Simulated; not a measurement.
# Na2N2F4O4, BLYP: a self-consistent calculation at fixed positions

Program: an electronic-structure code (development build), plane waves with its own PAW datasets. The cell is a known structure type with other elements put in, then strained and with its atoms displaced. It was generated, and needn't be a real material.

## Input

Lengths are in Å, energies in eV and positions fractional. Keys for the starting density, mixing and convergence are left out.

```yaml
crystal:
  lattice:
    - [6.265903, -0.00781, 0.006237]
    - [-0.004381, 3.562042, 0.015042]
    - [-2.445013, 0.03143, 6.678751]
  atoms:
    - { symbol: Na, position: [0.650926, 0.737853, 0.227969] }
    - { symbol: Na, position: [0.35231, 0.260752, 0.767687] }
    - { symbol: "N", position: [0.13263, 0.311229, 0.216778] }
    - { symbol: "N", position: [0.883306, 0.780871, 0.780568] }
    - { symbol: F, position: [0.583172, 0.75166, 0.858147] }
    - { symbol: F, position: [0.356009, 0.193954, 0.139066] }
    - { symbol: F, position: [0.155972, 0.693012, 0.75706] }
    - { symbol: F, position: [0.849416, 0.255977, 0.25158] }
    - { symbol: O, position: [0.885726, 0.173411, 0.881017] }
    - { symbol: O, position: [0.088274, 0.781024, 0.146605] }
    - { symbol: O, position: [0.682221, 0.727008, 0.52847] }
    - { symbol: O, position: [0.295265, 0.249028, 0.459492] }
kpoints:
  mp_grid: { grid: [3, 5, 3], shift: [0.5, 0.5, 0.5] }
magnetization:
  spin_polarized: false
scf:
  occupations: { method: gaussian, width: 0.0157 }
  lower_state_search: "off"
hamiltonian:
  pseudopotentials: { kind: paw }
  xc: blyp
basis:
  ecutwfc: 420
```

## Result

- Free energy: -9247.2159 eV per cell, -770.6013 eV per atom (its zero depends on the PAW datasets)
- Energy extrapolated to zero smearing: -9247.2137 eV per cell
- Valence electrons: 80
- k-points at the start of the run: 23
- Spin: not polarised

Electrons near each atom are the smooth valence density's integral over a sphere (radii in Å: Na 1.40, N 1.02, F 0.96, O 0.95). The spheres may overlap, only waves up to 11 Å⁻¹ are summed, and the values aren't ionic charges.

| Atom | Electrons |
|---|---|
| Na 1 | 8.55 |
| Na 2 | 8.70 |
| N 3 | 4.29 |
| N 4 | 4.28 |
| F 5 | 6.58 |
| F 6 | 6.58 |
| F 7 | 6.58 |
| F 8 | 6.59 |
| O 9 | 5.31 |
| O 10 | 5.25 |
| O 11 | 5.22 |
| O 12 | 5.28 |

Long-wave Fourier components of the smooth valence density, as its integral over the cell times exp(-iG·r), in electrons:

| h k l | d, Å | Re | Im |
|---|---|---|---|
| 0 0 1 | 6.681 | 9.01 | -0.91 |
| 1 0 0 | 5.886 | -0.81 | -1.69 |
| 1 0 -1 | 5.437 | -0.96 | 1.96 |
| 1 0 1 | 3.815 | 7.40 | -2.53 |
| 0 1 0 | 3.562 | 0.55 | 0.64 |
| 1 0 -2 | 3.458 | 2.84 | 2.49 |
| 0 0 2 | 3.341 | -25.4 | 1.00 |
| 0 1 1 | 3.154 | -3.71 | -0.48 |
| 0 1 -1 | 3.132 | 10.7 | 1.31 |
| 2 0 -1 | 3.116 | 13.6 | -1.27 |
| 1 1 0 | 3.048 | -15.9 | 0.02 |
| 1 -1 0 | 3.047 | 16.4 | 2.73 |
| 1 -1 -1 | 2.988 | -6.06 | 0.53 |
| 1 1 -1 | 2.971 | 15.6 | -2.19 |

This state isn't known to be the ground state.
